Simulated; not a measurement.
# Ag4Si4Ce2, PBE: a self-consistent calculation at fixed positions

Program: an electronic-structure code (development build), plane waves with its own PAW datasets. The cell is a known structure type with other elements put in, at an estimated volume. It was generated, and needn't be a real material.

## Input

Lengths are in Å, energies in eV and positions fractional. Keys for the starting density, mixing and convergence are left out.

```yaml
crystal:
  lattice:
    - [4.34386556, 4.34386556, 0.0]
    - [6.51579835, 2.17193278, -5.38052714]
    - [2.17193278, 6.51579835, -5.38052714]
  atoms:
    - { symbol: Ag, position: [0.25, 0.0, 0.5] }
    - { symbol: Ag, position: [0.75, 0.5, 0.0] }
    - { symbol: Ag, position: [0.25, 0.5, 0.0] }
    - { symbol: Ag, position: [0.75, 0.0, 0.5] }
    - { symbol: Si, position: [0.256, 0.122, 0.122] }
    - { symbol: Si, position: [0.756, 0.622, 0.622] }
    - { symbol: Si, position: [0.244, 0.378, 0.378] }
    - { symbol: Si, position: [0.744, 0.878, 0.878] }
    - { symbol: Ce, position: [0.0, 0.0, 0.0], spin: 1.0 }
    - { symbol: Ce, position: [0.5, 0.5, 0.5], spin: 1.0 }
kpoints:
  mp_grid: { grid: [5, 4, 4], shift: [0.5, 0.0, 0.0] }
magnetization:
  spin_polarized: true
scf:
  occupations: { method: fermi_dirac }
hamiltonian:
  pseudopotentials: { kind: paw }
  xc: pbe
basis:
  ecutwfc: 420
```

## Result

- Free energy: -46060.2742 eV per cell, -4606.0274 eV per atom (its zero depends on the PAW datasets)
- Energy extrapolated to zero smearing: -46060.0460 eV per cell
- Valence electrons: 116
- k-points at the start of the run: 27
- Spin: collinear
- Total spin moment of the cell: about 1.7 μB

Electrons near each atom are the smooth valence density's integral over a sphere (radii in Å: Ag 1.40, Si 1.40, Ce 1.40). The spheres may overlap, only waves up to 11 Å⁻¹ are summed, and the values aren't ionic charges. The spin moments are the program's own, from other spheres that don't overlap.

| Atom | Electrons | Spin moment, μB |
|---|---|---|
| Ag 1 | 18.25 | 0.00 |
| Ag 2 | 18.25 | 0.00 |
| Ag 3 | 18.25 | 0.00 |
| Ag 4 | 18.25 | 0.00 |
| Si 5 | 3.33 | 0.00 |
| Si 6 | 3.33 | 0.00 |
| Si 7 | 3.33 | 0.00 |
| Si 8 | 3.33 | 0.00 |
| Ce 9 | 9.24 | 0.84 |
| Ce 10 | 9.24 | 0.84 |

Long-wave Fourier components of the smooth valence density, as its integral over the cell times exp(-iG·r), in electrons:

| h k l | d, Å | Re | Im |
|---|---|---|---|
| 0 1 1 | 5.380 | -48.5 | 0.00 |
| 1 0 1 | 4.028 | 7.75 | 0.00 |
| 1 1 0 | 4.028 | 7.75 | 0.00 |
| 1 2 1 | 4.028 | 7.75 | 0.00 |
| 1 1 2 | 4.028 | 7.75 | 0.00 |
| 0 1 -1 | 3.072 | -37.5 | 0.00 |
| 2 2 2 | 3.072 | -37.5 | 0.00 |
| 1 0 -1 | 2.766 | 10.0 | 0.00 |
| 1 2 3 | 2.766 | 10.0 | 0.00 |
| 1 3 2 | 2.766 | 10.0 | 0.00 |
| 1 -1 0 | 2.766 | 10.0 | 0.00 |
| 0 2 2 | 2.690 | 50.5 | 0.00 |
| 0 0 2 | 2.667 | 53.2 | 0.00 |
| 0 2 0 | 2.667 | 53.2 | 0.00 |

This state isn't known to be the ground state. An open f shell has many self-consistent states, and a run often ends in a higher one.
